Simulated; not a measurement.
# H2Pt4Si6, a composed functional: a self-consistent calculation at fixed positions

Program: an electronic-structure code (development build), plane waves with its own PAW datasets. The cell is a known structure type with other elements put in, at an estimated volume. It was generated, and needn't be a real material.

## Input

Lengths are in Å, energies in eV and positions fractional. Keys for the starting density, mixing and convergence are left out.

```yaml
crystal:
  lattice:
    - [3.384356, 0.0, 0.0]
    - [0.0, 8.888425, 0.0]
    - [0.0, 0.0, 5.325147]
  atoms:
    - { symbol: H, position: [0.0, 0.60503, 0.0003] }
    - { symbol: H, position: [0.0, 0.39497, 0.5003] }
    - { symbol: Pt, position: [0.5, 0.03196, 0.0] }
    - { symbol: Pt, position: [0.5, 0.96804, 0.5] }
    - { symbol: Pt, position: [0.0, 0.28522, 0.003] }
    - { symbol: Pt, position: [0.0, 0.71478, 0.503] }
    - { symbol: Si, position: [0.5, 0.2218, 0.6822] }
    - { symbol: Si, position: [0.5, 0.7782, 0.1822] }
    - { symbol: Si, position: [0.5, 0.4328, 0.1676] }
    - { symbol: Si, position: [0.5, 0.5672, 0.6676] }
    - { symbol: Si, position: [0.0, 0.131, 0.3482] }
    - { symbol: Si, position: [0.0, 0.869, 0.8482] }
kpoints:
  mp_grid: { grid: [5, 2, 4], shift: [0.0, 0.5, 0.5] }
magnetization:
  spin_polarized: false
scf:
  occupations: { method: cold, width: 0.0235 }
  lower_state_search: "off"
hamiltonian:
  pseudopotentials: { kind: paw }
  xc: { exchange: slater, correlation: lda }
basis:
  ecutwfc: 420
```

## Result

- Free energy: -52662.2629 eV per cell, -4388.5219 eV per atom (its zero depends on the PAW datasets)
- Energy extrapolated to zero smearing: -52662.2625 eV per cell
- Valence electrons: 98
- k-points at the start of the run: 6
- Spin: not polarised

Electrons near each atom are the smooth valence density's integral over a sphere (radii in Å: H 0.66, Pt 1.40, Si 1.40). The spheres may overlap, only waves up to 11 Å⁻¹ are summed, and the values aren't ionic charges.

| Atom | Electrons |
|---|---|
| H 1 | 0.47 |
| H 2 | 0.47 |
| Pt 3 | 17.52 |
| Pt 4 | 17.52 |
| Pt 5 | 17.51 |
| Pt 6 | 17.51 |
| Si 7 | 3.75 |
| Si 8 | 3.75 |
| Si 9 | 3.45 |
| Si 10 | 3.45 |
| Si 11 | 3.97 |
| Si 12 | 3.97 |

Long-wave Fourier components of the smooth valence density, as its integral over the cell times exp(-iG·r), in electrons:

| h k l | d, Å | Re | Im |
|---|---|---|---|
| 0 1 0 | 8.888 | 23.8 | 0.00 |
| 0 1 1 | 4.568 | -0.78 | -29.7 |
| 0 1 -1 | 4.568 | 0.78 | -29.7 |
| 0 2 0 | 4.444 | -0.72 | 0.00 |
| 0 2 1 | 3.412 | 0.70 | 2.80 |
| 0 2 -1 | 3.412 | -0.70 | 2.80 |
| 1 0 0 | 3.384 | -1.34 | 0.00 |
| 1 1 0 | 3.163 | -24.9 | 0.00 |
| 1 -1 0 | 3.163 | -24.9 | 0.00 |
| 0 3 0 | 2.963 | 28.2 | 0.00 |
| 1 1 1 | 2.719 | -2.17 | -14.2 |
| 1 1 -1 | 2.719 | 2.17 | -14.2 |
| 1 -1 1 | 2.719 | 2.17 | 14.2 |
| 1 -1 -1 | 2.719 | -2.17 | 14.2 |

This state isn't known to be the ground state.
